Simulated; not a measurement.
# Li2Pr2O6, PBE: a self-consistent calculation at fixed positions

Program: an electronic-structure code (development build), plane waves with its own PAW datasets. The cell is a known structure type with other elements put in, at an estimated volume. It was generated, and needn't be a real material.

## Input

Lengths are in Å, energies in eV and positions fractional. Keys for the starting density, mixing and convergence are left out.

```yaml
crystal:
  lattice:
    - [5.69964883, 0.0, 0.0]
    - [-2.84982392, 4.9360468, 0.0]
    - [-2.84982392, 1.6453486, 4.97845195]
  atoms:
    - { symbol: Li, position: [0.25, 0.75, 0.75] }
    - { symbol: Li, position: [0.75, 0.25, 0.25] }
    - { symbol: Pr, position: [0.0, 0.0, 0.0] }
    - { symbol: Pr, position: [0.5, 0.5, 0.5] }
    - { symbol: O, position: [0.1424, 0.25, 0.2499] }
    - { symbol: O, position: [0.75, 0.6425, 0.2499] }
    - { symbol: O, position: [0.3575, 0.8576, 0.2499] }
    - { symbol: O, position: [0.8576, 0.75, 0.7501] }
    - { symbol: O, position: [0.25, 0.3575, 0.7501] }
    - { symbol: O, position: [0.6425, 0.1424, 0.7501] }
kpoints:
  mp_grid: { grid: [4, 4, 4], shift: [0.0, 0.0, 0.0] }
magnetization:
  spin_polarized: true
scf:
  occupations: { method: gaussian, width: 0.1096 }
hamiltonian:
  pseudopotentials: { kind: paw }
  xc: pbe
basis:
  ecutwfc: 420
```

## Result

- Free energy: -17692.3483 eV per cell, -1769.2348 eV per atom (its zero depends on the PAW datasets)
- Energy extrapolated to zero smearing: -17692.3483 eV per cell
- Valence electrons: 68
- k-points at the start of the run: 14
- Spin: collinear, with every site's spin moment under 0.01 μB

Electrons near each atom are the smooth valence density's integral over a sphere (radii in Å: Li 1.40, Pr 1.40, O 0.95). The spheres may overlap, only waves up to 11 Å⁻¹ are summed, and the values aren't ionic charges.

| Atom | Electrons |
|---|---|
| Li 1 | 2.52 |
| Li 2 | 2.52 |
| Pr 3 | 10.88 |
| Pr 4 | 10.88 |
| O 5 | 5.63 |
| O 6 | 5.63 |
| O 7 | 5.63 |
| O 8 | 5.63 |
| O 9 | 5.63 |
| O 10 | 5.63 |

Long-wave Fourier components of the smooth valence density, as its integral over the cell times exp(-iG·r), in electrons:

| h k l | d, Å | Re | Im |
|---|---|---|---|
| 0 0 1 | 4.979 | 0.02 | 0.00 |
| 1 0 -1 | 4.118 | 17.4 | 0.00 |
| 1 -1 0 | 4.118 | 17.4 | 0.00 |
| 0 1 1 | 4.118 | 17.4 | 0.00 |
| 0 1 -1 | 2.978 | 9.49 | 0.00 |
| 1 0 1 | 2.978 | 9.49 | 0.00 |
| 1 -1 -2 | 2.978 | 9.49 | 0.00 |
| 1 1 0 | 2.850 | 2.05 | 0.00 |
| 2 -1 -1 | 2.850 | 2.05 | 0.00 |
| 1 -2 -1 | 2.850 | 2.05 | 0.00 |
| 0 0 2 | 2.489 | -18.6 | 0.00 |
| 2 -1 0 | 2.473 | 17.2 | 0.00 |
| 1 1 1 | 2.473 | -17.2 | 0.00 |
| 1 1 -1 | 2.473 | 17.2 | 0.00 |

This state isn't known to be the ground state. An open f shell has many self-consistent states, and a run often ends in a higher one.
